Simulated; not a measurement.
# S4Er2, PBE: a self-consistent calculation at fixed positions

Program: an electronic-structure code (development build), plane waves with its own PAW datasets. The cell is a known structure type with other elements put in, at an estimated volume. It was generated, and needn't be a real material.

## Input

Lengths are in Å, energies in eV and positions fractional. Keys for the starting density, mixing and convergence are left out.

```yaml
crystal:
  lattice:
    - [3.864782, 0.0, 0.0]
    - [0.0, 3.864782, 0.0]
    - [0.0, 0.0, 7.8851]
  atoms:
    - { symbol: S, position: [0.0, 0.0, 0.0] }
    - { symbol: S, position: [0.5, 0.5, 0.0] }
    - { symbol: S, position: [0.5, 0.0, 0.63] }
    - { symbol: S, position: [0.0, 0.5, 0.37] }
    - { symbol: Er, position: [0.5, 0.0, 0.27], spin: 3.0 }
    - { symbol: Er, position: [0.0, 0.5, 0.73], spin: 3.0 }
kpoints:
  mp_grid: { grid: [5, 5, 3], shift: [0.5, 0.5, 0.0] }
magnetization:
  spin_polarized: true
scf:
  occupations: { method: fermi_dirac, width: 0.0262 }
hamiltonian:
  pseudopotentials: { kind: paw }
  xc: pbe
basis:
  ecutwfc: 420
```

## Result

- Free energy: -27791.8937 eV per cell, -4631.9823 eV per atom (its zero depends on the PAW datasets)
- Energy extrapolated to zero smearing: -27791.8856 eV per cell
- Valence electrons: 68
- k-points at the start of the run: 38 (the crystal's symmetry wasn't imposed)
- Spin: collinear
- Total spin moment of the cell: about 5.6 μB

Electrons near each atom are the smooth valence density's integral over a sphere (radii in Å: S 1.32, Er 1.40). The spheres may overlap, only waves up to 11 Å⁻¹ are summed, and the values aren't ionic charges. The spin moments are the program's own, from other spheres that don't overlap.

| Atom | Electrons | Spin moment, μB |
|---|---|---|
| S 1 | 5.21 | -0.01 |
| S 2 | 5.21 | -0.01 |
| S 3 | 5.38 | 0.07 |
| S 4 | 5.38 | 0.07 |
| Er 5 | 19.87 | 2.73 |
| Er 6 | 19.87 | 2.73 |

Long-wave Fourier components of the smooth valence density, as its integral over the cell times exp(-iG·r), in electrons:

| h k l | d, Å | Re | Im |
|---|---|---|---|
| 0 0 1 | 7.885 | -1.87 | 0.00 |
| 0 0 2 | 3.943 | -25.6 | 0.00 |
| 0 1 1 | 3.470 | 0.00 | -26.3 |
| 0 1 -1 | 3.470 | 0.00 | 26.3 |
| 1 0 1 | 3.470 | 0.00 | 26.3 |
| 1 0 -1 | 3.470 | 0.00 | -26.3 |
| 0 1 2 | 2.760 | 0.00 | 2.18 |
| 0 1 -2 | 2.760 | 0.00 | -2.18 |
| 1 0 2 | 2.760 | 0.00 | -2.19 |
| 1 0 -2 | 2.760 | 0.00 | 2.19 |
| 1 1 0 | 2.733 | -27.2 | 0.00 |
| 1 -1 0 | 2.733 | -27.2 | 0.00 |
| 0 0 3 | 2.628 | 16.5 | 0.00 |
| 1 1 1 | 2.582 | 9.76 | 0.00 |

This state isn't known to be the ground state. An open f shell has many self-consistent states, and a run often ends in a higher one.
